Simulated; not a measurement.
# PrSn3, r2SCAN +U: a self-consistent calculation at fixed positions

Program: an electronic-structure code (development build), plane waves with its own PAW datasets. The cell matches entry 1537948 of the Crystallography Open Database, at 0.967 times its volume per atom.

## Input

Lengths are in Å, energies in eV and positions fractional. Keys for the starting density, mixing and convergence are left out.

```yaml
crystal:
  lattice:
    - [4.6642621, 0.0, 0.0]
    - [0.0, 4.6642621, 0.0]
    - [0.0, 0.0, 4.6642621]
  atoms:
    - { symbol: Pr, position: [0.0, 0.0, 0.0] }
    - { symbol: Sn, position: [0.0, 0.5, 0.5] }
    - { symbol: Sn, position: [0.5, 0.0, 0.5] }
    - { symbol: Sn, position: [0.5, 0.5, 0.0] }
kpoints:
  mp_grid: { grid: [4, 4, 4], shift: [0.5, 0.5, 0.5] }
magnetization:
  spin_polarized: false
scf:
  occupations: { method: cold, width: 0.1474 }
hamiltonian:
  pseudopotentials: { kind: paw }
  xc: r2scan
  hubbard:
    projectors: all-electron-ortho-atomic
    sites: [{ species: Pr, l: f, u_eff: 2.5 }]
basis:
  ecutwfc: 500
```

## Result

- Free energy: -25064.4859 eV per cell, -6266.1215 eV per atom (its zero depends on the PAW datasets)
- Energy extrapolated to zero smearing: -25064.4827 eV per cell
- Valence electrons: 55
- k-points at the start of the run: 32 (the crystal's symmetry wasn't imposed)
- Spin: not polarised

Electrons near each atom are the smooth valence density's integral over a sphere (radii in Å: Pr 1.40, Sn 1.40). The spheres may overlap, only waves up to 11 Å⁻¹ are summed, and the values aren't ionic charges.

| Atom | Electrons |
|---|---|
| Pr 1 | 10.45 |
| Sn 2 | 12.26 |
| Sn 3 | 12.26 |
| Sn 4 | 12.28 |

Eigenvalues of the Hubbard occupation matrices (for one spin):

- Pr 1 4f: 0.01 0.01 0.01 0.01 0.05 0.05 0.96

Long-wave Fourier components of the smooth valence density, as its integral over the cell times exp(-iG·r), in electrons:

| h k l | d, Å | Re | Im |
|---|---|---|---|
| 0 0 1 | 4.664 | -2.04 | 0.00 |
| 0 1 0 | 4.664 | -2.06 | 0.00 |
| 1 0 0 | 4.664 | -2.06 | 0.00 |
| 0 1 1 | 3.298 | -2.58 | 0.00 |
| 0 1 -1 | 3.298 | -2.58 | 0.00 |
| 1 0 1 | 3.298 | -2.58 | 0.00 |
| 1 0 -1 | 3.298 | -2.58 | 0.00 |
| 1 1 0 | 3.298 | -2.58 | 0.00 |
| 1 -1 0 | 3.298 | -2.58 | 0.00 |
| 1 1 1 | 2.693 | 26.8 | 0.00 |
| 1 1 -1 | 2.693 | 26.8 | 0.00 |
| 1 -1 1 | 2.693 | 26.8 | 0.00 |
| 1 -1 -1 | 2.693 | 26.8 | 0.00 |
| 0 0 2 | 2.332 | 22.4 | 0.00 |

This state isn't known to be the ground state.
